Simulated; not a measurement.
# Ga15P16, r2SCAN: a self-consistent calculation at fixed positions

Program: an electronic-structure code (development build), plane waves with its own PAW datasets. The cell is a crystal's, with a point defect. It was generated, and needn't be a real material.

## Input

Lengths are in Å, energies in eV and positions fractional. Keys for the starting density, mixing and convergence are left out.

```yaml
crystal:
  lattice:
    - [-5.50248372, 5.50248372, 5.50248372]
    - [5.50248372, -5.50248372, 5.50248372]
    - [5.50248372, 5.50248372, -5.50248372]
  atoms:
    - { symbol: Ga, position: [0.0, 0.25, 0.75] }
    - { symbol: Ga, position: [0.0, 0.5, 0.5] }
    - { symbol: Ga, position: [0.0, 0.75, 0.25] }
    - { symbol: Ga, position: [0.25, 0.0, 0.75] }
    - { symbol: Ga, position: [0.25, 0.25, 0.5] }
    - { symbol: Ga, position: [0.25, 0.5, 0.25] }
    - { symbol: Ga, position: [0.25, 0.75, 0.0] }
    - { symbol: Ga, position: [0.5, 0.0, 0.5] }
    - { symbol: Ga, position: [0.5, 0.25, 0.25] }
    - { symbol: Ga, position: [0.5, 0.5, 0.0] }
    - { symbol: Ga, position: [0.5, 0.75, 0.75] }
    - { symbol: Ga, position: [0.75, 0.0, 0.25] }
    - { symbol: Ga, position: [0.75, 0.25, 0.0] }
    - { symbol: Ga, position: [0.75, 0.5, 0.75] }
    - { symbol: Ga, position: [0.75, 0.75, 0.5] }
    - { symbol: P, position: [0.250758376, 0.250758376, 0.250758376], spin: 0.5 }
    - { symbol: P, position: [0.25, 0.5, 0.0] }
    - { symbol: P, position: [0.25, 0.75, 0.75] }
    - { symbol: P, position: [0.25, 0.0, 0.5] }
    - { symbol: P, position: [0.5, 0.25, 0.0] }
    - { symbol: P, position: [0.5, 0.5, 0.75] }
    - { symbol: P, position: [0.5, 0.75, 0.5] }
    - { symbol: P, position: [0.5, 0.0, 0.25] }
    - { symbol: P, position: [0.75, 0.25, 0.75] }
    - { symbol: P, position: [0.75, 0.5, 0.5] }
    - { symbol: P, position: [0.75, 0.75, 0.25] }
    - { symbol: P, position: [0.749241624, 0.0, 0.0], spin: 0.5 }
    - { symbol: P, position: [0.0, 0.25, 0.5] }
    - { symbol: P, position: [0.0, 0.5, 0.25] }
    - { symbol: P, position: [0.0, 0.749241624, 0.0], spin: 0.5 }
    - { symbol: P, position: [0.0, 0.0, 0.749241624], spin: 0.5 }
kpoints:
  mp_grid: { grid: [3, 3, 3], shift: [0.0, 0.0, 0.0] }
magnetization:
  spin_polarized: true
scf:
  occupations: { method: gaussian, width: 0.0808 }
hamiltonian:
  pseudopotentials: { kind: paw }
  xc: r2scan
basis:
  ecutwfc: 500
total_charge: -1
```

## Result

- Free energy: -69006.1931 eV per cell, -2226.0062 eV per atom (its zero depends on the PAW datasets)
- Energy extrapolated to zero smearing: -69006.1827 eV per cell
- Valence electrons: 276
- k-points at the start of the run: 4
- Spin: collinear

Electrons near each atom are the smooth valence density's integral over a sphere (radii in Å: Ga 1.40, P 1.39). The spheres may overlap, only waves up to 11 Å⁻¹ are summed, and the values aren't ionic charges. The spin moments are the program's own, from other spheres that don't overlap.

| Atom | Electrons | Spin moment, μB |
|---|---|---|
| Ga 1 | 12.26 | 0.00 |
| Ga 2 | 12.26 | 0.01 |
| Ga 3 | 12.26 | 0.00 |
| Ga 4 | 12.26 | 0.00 |
| Ga 5 | 12.26 | 0.00 |
| Ga 6 | 12.26 | 0.00 |
| Ga 7 | 12.26 | 0.00 |
| Ga 8 | 12.26 | 0.01 |
| Ga 9 | 12.26 | 0.00 |
| Ga 10 | 12.26 | 0.01 |
| Ga 11 | 12.26 | 0.00 |
| Ga 12 | 12.26 | 0.00 |
| Ga 13 | 12.26 | 0.00 |
| Ga 14 | 12.26 | 0.00 |
| Ga 15 | 12.26 | 0.00 |
| P 16 | 4.45 | 0.20 |
| P 17 | 4.65 | 0.02 |
| P 18 | 4.65 | 0.02 |
| P 19 | 4.65 | 0.02 |
| P 20 | 4.65 | 0.02 |
| P 21 | 4.65 | 0.02 |
| P 22 | 4.65 | 0.02 |
| P 23 | 4.65 | 0.02 |
| P 24 | 4.65 | 0.02 |
| P 25 | 4.65 | 0.02 |
| P 26 | 4.65 | 0.02 |
| P 27 | 4.45 | 0.20 |
| P 28 | 4.65 | 0.02 |
| P 29 | 4.65 | 0.02 |
| P 30 | 4.45 | 0.20 |
| P 31 | 4.45 | 0.20 |

Long-wave Fourier components of the smooth valence density, as its integral over the cell times exp(-iG·r), in electrons:

| h k l | d, Å | Re | Im |
|---|---|---|---|
| 0 0 1 | 7.782 | -12.0 | 0.00 |
| 0 1 0 | 7.782 | -12.0 | 0.00 |
| 0 1 -1 | 7.782 | -12.0 | 0.00 |
| 1 0 0 | 7.782 | -12.0 | 0.00 |
| 1 0 -1 | 7.782 | -12.0 | 0.00 |
| 1 -1 0 | 7.782 | -12.0 | 0.00 |
| 1 1 -1 | 5.503 | -11.4 | 0.00 |
| 1 -1 1 | 5.503 | -11.4 | 0.00 |
| 1 -1 -1 | 5.503 | -11.4 | 0.00 |
| 0 1 1 | 4.493 | -10.7 | 0.09 |
| 0 1 -2 | 4.493 | -10.7 | 0.09 |
| 0 2 -1 | 4.493 | -10.7 | -0.09 |
| 1 0 1 | 4.493 | -10.7 | 0.09 |
| 1 0 -2 | 4.493 | -10.7 | 0.09 |

This state isn't known to be the ground state.
